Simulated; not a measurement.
# RhSc, a composed functional: a self-consistent calculation at fixed positions

Program: an electronic-structure code (development build), plane waves with its own PAW datasets. The system is an isolated atom, molecule or cluster in a periodic box.

## Input

Lengths are in Å, energies in eV and positions fractional. Keys for the starting density, mixing and convergence are left out.

```yaml
crystal:
  lattice:
    - [11.748126, 0.0, 0.0]
    - [0.0, 14.096285, 0.0]
    - [0.0, 0.0, 11.759713]
  atoms:
    - { symbol: Rh, position: [0.236055, 0.623831, 0.603564] }
    - { symbol: Sc, position: [0.1574, 0.366482, 0.600269] }
kpoints:
  mp_grid: { grid: [1, 1, 1], shift: [0.0, 0.0, 0.0] }
magnetization:
  spin_polarized: false
scf:
  occupations: { method: gaussian, width: 0.1385 }
  lower_state_search: "off"
hamiltonian:
  pseudopotentials: { kind: paw }
  xc: { exchange: rpbe, correlation: none }
basis:
  ecutwfc: 420
```

## Result

- Free energy: -8456.1059 eV per cell, -4228.0529 eV per atom (its zero depends on the PAW datasets)
- Energy extrapolated to zero smearing: -8456.0049 eV per cell
- Valence electrons: 28
- k-points at the start of the run: 1
- Spin: not polarised

Electrons near each atom are the smooth valence density's integral over a sphere (radii in Å: Rh 1.40, Sc 1.40). The spheres may overlap, only waves up to 11 Å⁻¹ are summed, and the values aren't ionic charges.

| Atom | Electrons |
|---|---|
| Rh 1 | 15.68 |
| Sc 2 | 9.13 |

Long-wave Fourier components of the smooth valence density, as its integral over the cell times exp(-iG·r), in electrons:

| h k l | d, Å | Re | Im |
|---|---|---|---|
| 0 1 0 | 14.096 | -19.0 | 3.93 |
| 0 0 1 | 11.760 | -21.4 | 16.1 |
| 1 0 0 | 11.748 | 7.09 | -25.0 |
| 0 1 1 | 9.030 | 12.0 | -13.9 |
| 0 1 -1 | 9.030 | 17.0 | 7.86 |
| 1 1 0 | 9.025 | 0.41 | 14.0 |
| 1 -1 0 | 9.025 | -9.76 | 20.0 |
| 1 0 1 | 8.311 | 8.98 | 23.2 |
| 1 0 -1 | 8.311 | -19.9 | 15.2 |
| 1 1 1 | 7.160 | -8.47 | -10.3 |
| 1 1 -1 | 7.160 | 7.85 | -11.2 |
| 1 -1 1 | 7.160 | -4.01 | -21.2 |
| 1 -1 -1 | 7.160 | 19.0 | -9.66 |
| 0 2 0 | 7.048 | -0.58 | -6.14 |

This state isn't known to be the ground state.
